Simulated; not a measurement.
# K2Se4Nb2, PBE: a self-consistent calculation at fixed positions

Program: an electronic-structure code (development build), plane waves with its own PAW datasets. The cell is strained, with displaced atoms. It was generated, and needn't be a real material.

## Input

Lengths are in Å, energies in eV and positions fractional. Keys for the starting density, mixing and convergence are left out.

```yaml
crystal:
  lattice:
    - [3.542416, 0.043309, -0.014172]
    - [-1.733701, 3.008205, -0.038715]
    - [-0.069396, -0.258962, 16.971419]
  atoms:
    - { symbol: K, position: [0.988531, 0.033247, 0.987849] }
    - { symbol: K, position: [0.881493, 0.9233, 0.498991] }
    - { symbol: Se, position: [0.3172, 0.659599, 0.146209] }
    - { symbol: Se, position: [0.723849, 0.372387, 0.650903] }
    - { symbol: Se, position: [0.329214, 0.664358, 0.348062] }
    - { symbol: Se, position: [0.602062, 0.288995, 0.839608] }
    - { symbol: Nb, position: [0.973043, 0.994919, 0.240106] }
    - { symbol: Nb, position: [0.032101, 0.999296, 0.746637] }
kpoints:
  mp_grid: { grid: [6, 6, 1], shift: [0.5, 0.5, 0.5] }
magnetization:
  spin_polarized: false
scf:
  occupations: { method: fermi_dirac }
  lower_state_search: "off"
hamiltonian:
  pseudopotentials: { kind: paw }
  xc: pbe
basis:
  ecutwfc: 420
```

## Result

- Free energy: -34063.3271 eV per cell, -4257.9159 eV per atom (its zero depends on the PAW datasets)
- Energy extrapolated to zero smearing: -34063.3238 eV per cell
- Valence electrons: 108
- k-points at the start of the run: 18
- Spin: not polarised

Electrons near each atom are the smooth valence density's integral over a sphere (radii in Å: K 1.40, Se 1.40, Nb 1.40). The spheres may overlap, only waves up to 11 Å⁻¹ are summed, and the values aren't ionic charges.

| Atom | Electrons |
|---|---|
| K 1 | 7.89 |
| K 2 | 7.90 |
| Se 3 | 15.25 |
| Se 4 | 15.25 |
| Se 5 | 15.10 |
| Se 6 | 15.32 |
| Nb 7 | 11.29 |
| Nb 8 | 11.51 |

Long-wave Fourier components of the smooth valence density, as its integral over the cell times exp(-iG·r), in electrons:

| h k l | d, Å | Re | Im |
|---|---|---|---|
| 0 0 1 | 16.965 | 0.17 | 1.37 |
| 0 0 2 | 8.483 | -27.9 | -1.63 |
| 0 0 3 | 5.655 | -1.48 | -2.08 |
| 0 0 4 | 4.241 | -9.84 | 1.30 |
| 0 0 5 | 3.393 | 2.49 | 2.73 |
| 1 0 0 | 3.090 | 2.14 | 1.41 |
| 1 0 -1 | 3.052 | 26.0 | -5.67 |
| 1 0 1 | 3.029 | -29.4 | -7.01 |
| 0 1 0 | 3.028 | 1.35 | 1.66 |
| 1 -1 0 | 3.025 | 0.91 | 1.91 |
| 0 1 -1 | 2.997 | -27.1 | -5.51 |
| 1 -1 1 | 2.983 | 33.9 | 0.79 |
| 1 -1 -1 | 2.974 | -31.2 | -0.73 |
| 0 1 1 | 2.966 | 33.7 | -3.04 |

This state isn't known to be the ground state.
